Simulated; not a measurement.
# Ba2Cu3Br2B4, r2SCAN: a self-consistent calculation at fixed positions

Program: an electronic-structure code (development build), plane waves with its own PAW datasets. The cell is a known structure type with other elements put in, at an estimated volume. It was generated, and needn't be a real material.

## Input

Lengths are in Å, energies in eV and positions fractional. Keys for the starting density, mixing and convergence are left out.

```yaml
crystal:
  lattice:
    - [0.0, 5.58116, 0.0]
    - [5.58116, 0.0, 0.0]
    - [2.79058, 2.79058, -7.333584]
  atoms:
    - { symbol: Ba, position: [0.365, 0.365, 0.27] }
    - { symbol: Ba, position: [0.635, 0.635, 0.73] }
    - { symbol: Cu, position: [0.5, 0.0, 0.0] }
    - { symbol: Cu, position: [0.0, 0.5, 0.0] }
    - { symbol: Cu, position: [0.0, 0.0, 0.0] }
    - { symbol: Br, position: [0.75, 0.25, 0.5] }
    - { symbol: Br, position: [0.25, 0.75, 0.5] }
    - { symbol: B, position: [0.25, 0.25, 0.0] }
    - { symbol: B, position: [0.25, 0.75, 0.0] }
    - { symbol: B, position: [0.75, 0.75, 0.0] }
    - { symbol: B, position: [0.75, 0.25, 0.0] }
kpoints:
  mp_grid: { grid: [4, 4, 3], shift: [0.0, 0.0, 0.0] }
magnetization:
  spin_polarized: false
scf:
  occupations: { method: fermi_dirac, width: 0.0286 }
  lower_state_search: "off"
hamiltonian:
  pseudopotentials: { kind: paw }
  xc: r2scan
basis:
  ecutwfc: 500
```

## Result

- Free energy: -38033.5980 eV per cell, -3457.5998 eV per atom (its zero depends on the PAW datasets)
- Energy extrapolated to zero smearing: -38033.5854 eV per cell
- Valence electrons: 103
- k-points at the start of the run: 17
- Spin: not polarised

Electrons near each atom are the smooth valence density's integral over a sphere (radii in Å: Ba 1.40, Cu 1.40, Br 1.40, B 1.15). The spheres may overlap, only waves up to 11 Å⁻¹ are summed, and the values aren't ionic charges.

| Atom | Electrons |
|---|---|
| Ba 1 | 7.43 |
| Ba 2 | 7.43 |
| Cu 3 | 19.30 |
| Cu 4 | 19.30 |
| Cu 5 | 19.16 |
| Br 6 | 6.17 |
| Br 7 | 6.17 |
| B 8 | 2.75 |
| B 9 | 2.75 |
| B 10 | 2.75 |
| B 11 | 2.75 |

Long-wave Fourier components of the smooth valence density, as its integral over the cell times exp(-iG·r), in electrons:

| h k l | d, Å | Re | Im |
|---|---|---|---|
| 0 0 1 | 7.334 | 50.4 | 0.00 |
| 0 1 0 | 5.216 | 8.40 | 0.00 |
| 0 1 1 | 5.216 | 8.40 | 0.00 |
| 1 0 0 | 5.216 | 8.40 | 0.00 |
| 1 0 1 | 5.216 | 8.40 | 0.00 |
| 1 1 1 | 3.946 | -14.4 | 0.00 |
| 1 -1 0 | 3.946 | -14.4 | 0.00 |
| 0 1 2 | 3.678 | 23.4 | 0.00 |
| 0 1 -1 | 3.678 | 23.4 | 0.00 |
| 1 0 2 | 3.678 | 23.4 | 0.00 |
| 1 0 -1 | 3.678 | 23.4 | 0.00 |
| 0 0 2 | 3.667 | 53.1 | 0.00 |
| 1 1 0 | 3.475 | -9.11 | 0.00 |
| 1 1 2 | 3.475 | -9.11 | 0.00 |

This state isn't known to be the ground state.
